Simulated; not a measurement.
# Re, a composed functional: a self-consistent calculation at fixed positions

Program: an electronic-structure code (development build), plane waves with its own PAW datasets. The system is an isolated atom, molecule or cluster in a periodic box.

## Input

Lengths are in Å, energies in eV and positions fractional. Keys for the starting density, mixing and convergence are left out.

```yaml
crystal:
  lattice:
    - [9.36725, 0.0, 0.0]
    - [0.0, 9.638623, 0.0]
    - [0.0, 0.0, 9.289975]
  atoms:
    - { symbol: Re, position: [0.5, 0.5, 0.5], spin: 5.0 }
kpoints:
  mp_grid: { grid: [1, 1, 1], shift: [0.0, 0.0, 0.0] }
magnetization:
  spin_polarized: true
scf:
  occupations: { method: fermi_dirac }
hamiltonian:
  pseudopotentials: { kind: paw }
  xc: { exchange: rpw86, correlation: lda }
basis:
  ecutwfc: 420
```

## Result

- Free energy: -11024.1435 eV per cell, -11024.1435 eV per atom (its zero depends on the PAW datasets)
- Energy extrapolated to zero smearing: -11024.1419 eV per cell
- Valence electrons: 15
- k-points at the start of the run: 1
- Spin: collinear
- Total spin moment of the cell: about 5.0 μB

Electrons near each atom are the smooth valence density's integral over a sphere (radii in Å: Re 1.40). The spheres may overlap, only waves up to 11 Å⁻¹ are summed, and the values aren't ionic charges. The spin moments are the program's own, from other spheres that don't overlap.

| Atom | Electrons | Spin moment, μB |
|---|---|---|
| Re 1 | 12.89 | 5.00 |

Long-wave Fourier components of the smooth valence density, as its integral over the cell times exp(-iG·r), in electrons:

| h k l | d, Å | Re | Im |
|---|---|---|---|
| 0 1 0 | 9.639 | -14.0 | 0.00 |
| 1 0 0 | 9.367 | -13.9 | 0.00 |
| 0 0 1 | 9.290 | -13.9 | 0.00 |
| 1 1 0 | 6.718 | 13.0 | 0.00 |
| 1 -1 0 | 6.718 | 13.0 | 0.00 |
| 0 1 1 | 6.689 | 13.0 | 0.00 |
| 0 1 -1 | 6.689 | 13.0 | 0.00 |
| 1 0 1 | 6.596 | 12.9 | 0.00 |
| 1 0 -1 | 6.596 | 12.9 | 0.00 |
| 1 1 1 | 5.444 | -12.1 | 0.00 |
| 1 1 -1 | 5.444 | -12.1 | 0.00 |
| 1 -1 1 | 5.444 | -12.1 | 0.00 |
| 1 -1 -1 | 5.444 | -12.1 | 0.00 |
| 0 2 0 | 4.819 | 11.5 | 0.00 |

This state isn't known to be the ground state.
